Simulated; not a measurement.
# Ni2Ga2, a composed functional: a self-consistent calculation at fixed positions

Program: an electronic-structure code (development build), plane waves with its own PAW datasets. The cell is strained, with displaced atoms. It was generated, and needn't be a real material.

## Input

Lengths are in Å, energies in eV and positions fractional. Keys for the starting density, mixing and convergence are left out.

```yaml
crystal:
  lattice:
    - [5.613077, -0.050429, 0.200655]
    - [-0.025215, 2.856304, -0.076524]
    - [0.100328, -0.076524, 2.809643]
  atoms:
    - { symbol: Ni, position: [0.256451, 0.473433, 0.519084] }
    - { symbol: Ni, position: [0.747199, 0.483776, 0.498887] }
    - { symbol: Ga, position: [0.010553, 0.997733, 0.009845] }
    - { symbol: Ga, position: [0.49215, 0.01001, 0.000715] }
kpoints:
  mp_grid: { grid: [2, 4, 5], shift: [0, 0, 0] }
magnetization:
  spin_polarized: false
scf:
  occupations: { method: fermi_dirac, width: 0.0234 }
hamiltonian:
  pseudopotentials: { kind: paw }
  xc:
    exchange: pbe
    correlation: pbe
    exx: { coeff: 0.115, omega: 0.182 }
basis:
  ecutwfc: 420
```

## Result

The hybrid ran on the mesh above. Its free energy and density were then corrected to a 3×6×6 mesh, by adding the change that a PBE run showed between the two meshes.

- Free energy: -19245.0914 eV per cell, -4811.2728 eV per atom (its zero depends on the PAW datasets)
- Valence electrons: 62
- k-points at the start of the run: 22
- Spin: not polarised

Electrons near each atom are the smooth valence density's integral over a sphere (radii in Å: Ni 1.38, Ga 1.40). The spheres may overlap, only waves up to 11 Å⁻¹ are summed, and the values aren't ionic charges.

| Atom | Electrons |
|---|---|
| Ni 1 | 18.20 |
| Ni 2 | 18.04 |
| Ga 3 | 12.54 |
| Ga 4 | 12.61 |

Long-wave Fourier components of the smooth valence density, as its integral over the cell times exp(-iG·r), in electrons:

| h k l | d, Å | Re | Im |
|---|---|---|---|
| 1 0 0 | 5.602 | -0.97 | -1.32 |
| 0 1 0 | 2.853 | -8.80 | -4.05 |
| 0 0 1 | 2.801 | -8.89 | 0.91 |
| 2 0 0 | 2.801 | -9.04 | 0.31 |
| 1 0 1 | 2.579 | 2.28 | -1.60 |
| 1 -1 0 | 2.558 | 1.56 | -1.82 |
| 1 1 0 | 2.527 | -0.10 | -0.32 |
| 1 0 -1 | 2.438 | -0.83 | -0.51 |
| 2 0 1 | 2.055 | 35.2 | -2.39 |
| 0 1 -1 | 2.054 | 35.1 | 4.18 |
| 2 -1 0 | 2.014 | 34.5 | -3.20 |
| 2 1 0 | 1.984 | 34.4 | 1.75 |
| 1 -1 1 | 1.969 | -2.56 | -1.19 |
| 0 1 1 | 1.948 | 34.0 | 0.82 |

This state isn't known to be the ground state.
